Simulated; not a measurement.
# Cu2F10Li2Ta2, revPBE: a self-consistent calculation at fixed positions

Program: an electronic-structure code (development build), plane waves with its own PAW datasets. The cell is a known structure type with other elements put in, then strained and with its atoms displaced. It was generated, and needn't be a real material.

## Input

Lengths are in Å, energies in eV and positions fractional. Keys for the starting density, mixing and convergence are left out.

```yaml
crystal:
  lattice:
    - [3.94924, 4.302058, -0.018442]
    - [3.927904, -4.282142, -0.003779]
    - [3.863047, 0.0215, -6.903036]
  atoms:
    - { symbol: Cu, position: [0.358813, 0.639216, 0.750837] }
    - { symbol: Cu, position: [0.639917, 0.355856, 0.251908] }
    - { symbol: F, position: [0.703342, 0.698161, 0.647345] }
    - { symbol: F, position: [0.307506, 0.292277, 0.854127] }
    - { symbol: F, position: [0.298813, 0.299329, 0.353369] }
    - { symbol: F, position: [0.700043, 0.701286, 0.14917] }
    - { symbol: F, position: [0.235931, 0.764691, 0.935136] }
    - { symbol: F, position: [0.238822, 0.761623, 0.563596] }
    - { symbol: F, position: [0.757731, 0.227423, 0.064625] }
    - { symbol: F, position: [0.759656, 0.236047, 0.436875] }
    - { symbol: F, position: [0.070905, 0.925268, 0.253918] }
    - { symbol: F, position: [0.931279, 0.066863, 0.754877] }
    - { symbol: Li, position: [0.294389, 0.707759, 0.253538] }
    - { symbol: Li, position: [0.708942, 0.287517, 0.750564] }
    - { symbol: Ta, position: [0.994641, 0.00714, 0.001028] }
    - { symbol: Ta, position: [0.999789, 0.000289, 0.499421] }
kpoints:
  mp_grid: { grid: [4, 4, 3], shift: [0.0, 0.0, 0.5] }
magnetization:
  spin_polarized: false
scf:
  occupations: { method: methfessel_paxton, width: 0.0145 }
  lower_state_search: "off"
hamiltonian:
  pseudopotentials: { kind: paw }
  xc: revpbe
basis:
  ecutwfc: 420
```

## Result

- Free energy: -41650.3424 eV per cell, -2603.1464 eV per atom (its zero depends on the PAW datasets)
- Energy extrapolated to zero smearing: -41650.3423 eV per cell
- Valence electrons: 140
- k-points at the start of the run: 26
- Spin: not polarised

Electrons near each atom are the smooth valence density's integral over a sphere (radii in Å: Cu 1.40, F 0.96, Li 1.40, Ta 1.40). The spheres may overlap, only waves up to 11 Å⁻¹ are summed, and the values aren't ionic charges.

| Atom | Electrons |
|---|---|
| Cu 1 | 19.81 |
| Cu 2 | 19.86 |
| F 3 | 6.78 |
| F 4 | 6.78 |
| F 5 | 6.78 |
| F 6 | 6.78 |
| F 7 | 6.77 |
| F 8 | 6.77 |
| F 9 | 6.79 |
| F 10 | 6.78 |
| F 11 | 6.80 |
| F 12 | 6.79 |
| Li 13 | 2.74 |
| Li 14 | 2.73 |
| Ta 15 | 11.51 |
| Ta 16 | 11.46 |

Long-wave Fourier components of the smooth valence density, as its integral over the cell times exp(-iG·r), in electrons:

| h k l | d, Å | Re | Im |
|---|---|---|---|
| 0 0 1 | 6.892 | -0.23 | -0.14 |
| 1 0 0 | 5.367 | 2.30 | 0.33 |
| 0 1 0 | 5.353 | 3.72 | -0.57 |
| 1 0 1 | 5.353 | 26.7 | 0.32 |
| 0 1 1 | 5.322 | -26.1 | -0.80 |
| 1 -1 0 | 4.292 | 15.7 | 0.01 |
| 1 1 1 | 3.938 | 0.30 | 0.38 |
| 1 -1 1 | 3.649 | -35.7 | 1.29 |
| 1 -1 -1 | 3.638 | 36.0 | 0.51 |
| 0 1 -1 | 3.614 | 25.3 | -0.07 |
| 1 0 -1 | 3.612 | -24.7 | 0.13 |
| 1 0 2 | 3.599 | 50.6 | 0.10 |
| 0 1 2 | 3.584 | 50.7 | -0.25 |
| 0 0 2 | 3.446 | -21.4 | 1.31 |

This state isn't known to be the ground state.
